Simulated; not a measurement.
# Se6Al4, a composed functional: a self-consistent calculation at fixed positions

Program: an electronic-structure code (development build), plane waves with its own PAW datasets. The cell is a crystal's, with a point defect. It was generated, and needn't be a real material.

## Input

Lengths are in Å, energies in eV and positions fractional. Keys for the starting density, mixing and convergence are left out.

```yaml
crystal:
  lattice:
    - [0.006946, 6.85477, 0.011832]
    - [5.928448, -3.421357, -0.026448]
    - [3.86257, -0.007117, -6.4135]
  atoms:
    - { symbol: Se, position: [0.747368, 0.324628, 0.005287] }
    - { symbol: Se, position: [0.589231, 0.336148, 0.498883] }
    - { symbol: Se, position: [0.082747, 0.995046, 0.998984] }
    - { symbol: Al, position: [0.911629, 0.003079, 0.497417] }
    - { symbol: Se, position: [0.417079, 0.658355, 0.006778] }
    - { symbol: Se, position: [0.248674, 0.667083, 0.501661] }
    - { symbol: Se, position: [0.452188, 0.075259, 0.881758] }
    - { symbol: Al, position: [0.628543, 0.080723, 0.380026] }
    - { symbol: Al, position: [0.123729, 0.425497, 0.871984] }
    - { symbol: Al, position: [0.294841, 0.409925, 0.376677] }
kpoints:
  mp_grid: { grid: [3, 4, 3], shift: [0.0, 0.0, 0.0] }
magnetization:
  spin_polarized: false
scf:
  occupations: { method: fermi_dirac }
  lower_state_search: "off"
hamiltonian:
  pseudopotentials: { kind: paw }
  xc: { exchange: r2scan, correlation: pbe }
basis:
  ecutwfc: 500
```

## Result

- Free energy: -35027.5809 eV per cell, -3502.7581 eV per atom (its zero depends on the PAW datasets)
- Energy extrapolated to zero smearing: -35027.4985 eV per cell
- Valence electrons: 108
- k-points at the start of the run: 19
- Spin: not polarised

Electrons near each atom are the smooth valence density's integral over a sphere (radii in Å: Se 1.40, Al 1.40). The spheres may overlap, only waves up to 11 Å⁻¹ are summed, and the values aren't ionic charges.

| Atom | Electrons |
|---|---|
| Se 1 | 15.20 |
| Se 2 | 15.18 |
| Se 3 | 15.00 |
| Al 4 | 1.95 |
| Se 5 | 15.21 |
| Se 6 | 15.21 |
| Se 7 | 15.13 |
| Al 8 | 2.30 |
| Al 9 | 2.17 |
| Al 10 | 2.24 |

Long-wave Fourier components of the smooth valence density, as its integral over the cell times exp(-iG·r), in electrons:

| h k l | d, Å | Re | Im |
|---|---|---|---|
| 0 0 1 | 6.400 | 21.4 | 7.29 |
| 1 0 0 | 5.689 | -24.3 | -11.4 |
| 1 -1 0 | 5.670 | -21.6 | -12.5 |
| 0 1 1 | 5.650 | 24.0 | 3.59 |
| 0 1 0 | 5.071 | -1.52 | -8.77 |
| 1 -1 -1 | 5.040 | -2.67 | 5.42 |
| 1 0 1 | 5.032 | 5.92 | -4.18 |
| 1 0 -1 | 3.749 | -1.28 | 8.78 |
| 1 -1 1 | 3.736 | 10.1 | -6.15 |
| 0 1 2 | 3.712 | -3.00 | 10.6 |
| 1 1 1 | 3.428 | 0.77 | -35.7 |
| 2 -1 0 | 3.427 | 35.5 | -1.01 |
| 1 -2 -1 | 3.422 | -1.19 | -39.1 |
| 0 1 -1 | 3.240 | 14.8 | -10.6 |

This state isn't known to be the ground state.
